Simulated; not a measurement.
# Ba3O6Zn3, PBE: a self-consistent calculation at fixed positions

Program: an electronic-structure code (development build), plane waves with its own PAW datasets. The cell is strained, with displaced atoms. It was generated, and needn't be a real material.

## Input

Lengths are in Å, energies in eV and positions fractional. Keys for the starting density, mixing and convergence are left out.

```yaml
crystal:
  lattice:
    - [5.980079, -0.01811, 0.028923]
    - [-3.005723, 5.047863, -0.068366]
    - [0.03309, -0.071211, 6.621125]
  atoms:
    - { symbol: Ba, position: [0.337896, 0.958666, 0.35106] }
    - { symbol: Ba, position: [0.072123, 0.371154, 0.663443] }
    - { symbol: Ba, position: [0.64602, 0.670359, 0.989434] }
    - { symbol: O, position: [0.688039, 0.121191, 0.047739] }
    - { symbol: O, position: [0.908837, 0.610976, 0.375314] }
    - { symbol: O, position: [0.388071, 0.269066, 0.696747] }
    - { symbol: O, position: [0.076056, 0.677672, 0.968366] }
    - { symbol: O, position: [0.551889, 0.84826, 0.616064] }
    - { symbol: O, position: [0.306132, 0.437977, 0.311735] }
    - { symbol: Zn, position: [0.40796, 0.981511, 0.819651] }
    - { symbol: Zn, position: [0.012133, 0.383941, 0.164289] }
    - { symbol: Zn, position: [0.595215, 0.596392, 0.520018] }
kpoints:
  mp_grid: { grid: [4, 4, 3], shift: [0.5, 0.5, 0.0] }
magnetization:
  spin_polarized: false
scf:
  occupations: { method: fermi_dirac, width: 0.0186 }
  lower_state_search: "off"
hamiltonian:
  pseudopotentials: { kind: paw }
  xc: pbe
basis:
  ecutwfc: 420
```

## Result

- Free energy: -31217.6523 eV per cell, -2601.4710 eV per atom (its zero depends on the PAW datasets)
- Energy extrapolated to zero smearing: -31217.6523 eV per cell
- Valence electrons: 102
- k-points at the start of the run: 24
- Spin: not polarised

Electrons near each atom are the smooth valence density's integral over a sphere (radii in Å: Ba 1.40, O 0.95, Zn 1.40). The spheres may overlap, only waves up to 11 Å⁻¹ are summed, and the values aren't ionic charges.

| Atom | Electrons |
|---|---|
| Ba 1 | 7.52 |
| Ba 2 | 7.53 |
| Ba 3 | 7.44 |
| O 4 | 5.65 |
| O 5 | 5.62 |
| O 6 | 5.71 |
| O 7 | 5.61 |
| O 8 | 5.78 |
| O 9 | 5.67 |
| Zn 10 | 11.72 |
| Zn 11 | 11.83 |
| Zn 12 | 12.21 |

Long-wave Fourier components of the smooth valence density, as the integral over the cell of the density times exp(-iG·r), in electrons:

| h k l | d, Å | Re | Im |
|---|---|---|---|
| 0 0 1 | 6.620 | -2.80 | 2.02 |
| 1 -1 0 | 5.156 | -11.5 | 4.86 |
| 1 0 0 | 5.129 | -12.4 | -5.37 |
| 0 1 0 | 5.038 | -12.6 | 4.51 |
| 1 -1 1 | 4.106 | -13.7 | 2.83 |
| 1 0 -1 | 4.059 | 7.64 | 19.6 |
| 0 1 -1 | 4.051 | 11.0 | -17.7 |
| 1 0 1 | 4.049 | 13.4 | -15.1 |
| 1 -1 -1 | 4.030 | -21.0 | -1.68 |
| 0 1 1 | 3.968 | 6.03 | 9.15 |
| 0 0 2 | 3.310 | 1.38 | -2.77 |
| 2 -1 0 | 2.990 | -16.8 | 9.40 |
| 1 -2 0 | 2.936 | -25.5 | -11.2 |
| 1 1 0 | 2.921 | -24.4 | -10.6 |

This state isn't known to be the ground state.
